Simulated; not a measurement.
# Mn3O3S3, PBE: a self-consistent calculation at fixed positions

Program: an electronic-structure code (development build), plane waves with its own PAW datasets. The cell is a known structure type with other elements put in, at an estimated volume. It was generated, and needn't be a real material.

## Input

Lengths are in Å, energies in eV and positions fractional. Keys for the starting density, mixing and convergence are left out.

```yaml
crystal:
  lattice:
    - [6.266158, 0.0, 0.0]
    - [-3.133079, 5.426655, 0.0]
    - [0.0, 0.0, 3.590329]
  atoms:
    - { symbol: Mn, position: [0.58, 0.0, 0.5] }
    - { symbol: Mn, position: [0.42, 0.42, 0.5] }
    - { symbol: Mn, position: [0.0, 0.58, 0.5] }
    - { symbol: O, position: [0.255, 0.0, 0.0] }
    - { symbol: O, position: [0.745, 0.745, 0.0] }
    - { symbol: O, position: [0.0, 0.255, 0.0] }
    - { symbol: S, position: [0.0, 0.0, 0.5] }
    - { symbol: S, position: [0.3333, 0.6667, 0.0] }
    - { symbol: S, position: [0.6667, 0.3333, 0.0] }
kpoints:
  mp_grid: { grid: [4, 4, 5], shift: [0.0, 0.0, 0.0] }
magnetization:
  spin_polarized: false
scf:
  occupations: { method: fermi_dirac }
  lower_state_search: "off"
hamiltonian:
  pseudopotentials: { kind: paw }
  xc: pbe
basis:
  ecutwfc: 420
```

## Result

- Free energy: -16088.9607 eV per cell, -1787.6623 eV per atom (its zero depends on the PAW datasets)
- Energy extrapolated to zero smearing: -16088.6239 eV per cell
- Valence electrons: 81
- k-points at the start of the run: 21
- Spin: not polarised

Electrons near each atom are the smooth valence density's integral over a sphere (radii in Å: Mn 1.40, O 0.95, S 1.32). The spheres may overlap, only waves up to 11 Å⁻¹ are summed, and the values aren't ionic charges.

| Atom | Electrons |
|---|---|
| Mn 1 | 14.01 |
| Mn 2 | 14.01 |
| Mn 3 | 14.01 |
| O 4 | 5.36 |
| O 5 | 5.36 |
| O 6 | 5.36 |
| S 7 | 4.93 |
| S 8 | 5.22 |
| S 9 | 5.22 |

Long-wave Fourier components of the smooth valence density, as its integral over the cell times exp(-iG·r), in electrons:

| h k l | d, Å | Re | Im |
|---|---|---|---|
| 0 1 0 | 5.427 | -4.75 | 0.00 |
| 1 0 0 | 5.427 | -4.75 | 0.00 |
| 1 -1 0 | 5.427 | -4.76 | 0.00 |
| 0 0 1 | 3.590 | -16.3 | 0.00 |
| 1 1 0 | 3.133 | -9.57 | 9.90 |
| 1 -2 0 | 3.133 | -9.57 | 9.90 |
| 2 -1 0 | 3.133 | -9.57 | -9.90 |
| 0 1 1 | 2.994 | 6.90 | 0.00 |
| 0 1 -1 | 2.994 | 6.90 | 0.00 |
| 1 0 1 | 2.994 | 6.90 | 0.00 |
| 1 0 -1 | 2.994 | 6.90 | 0.00 |
| 1 -1 1 | 2.994 | 6.90 | 0.00 |
| 1 -1 -1 | 2.994 | 6.90 | 0.00 |
| 0 2 0 | 2.713 | 15.9 | 0.00 |

This state isn't known to be the ground state.
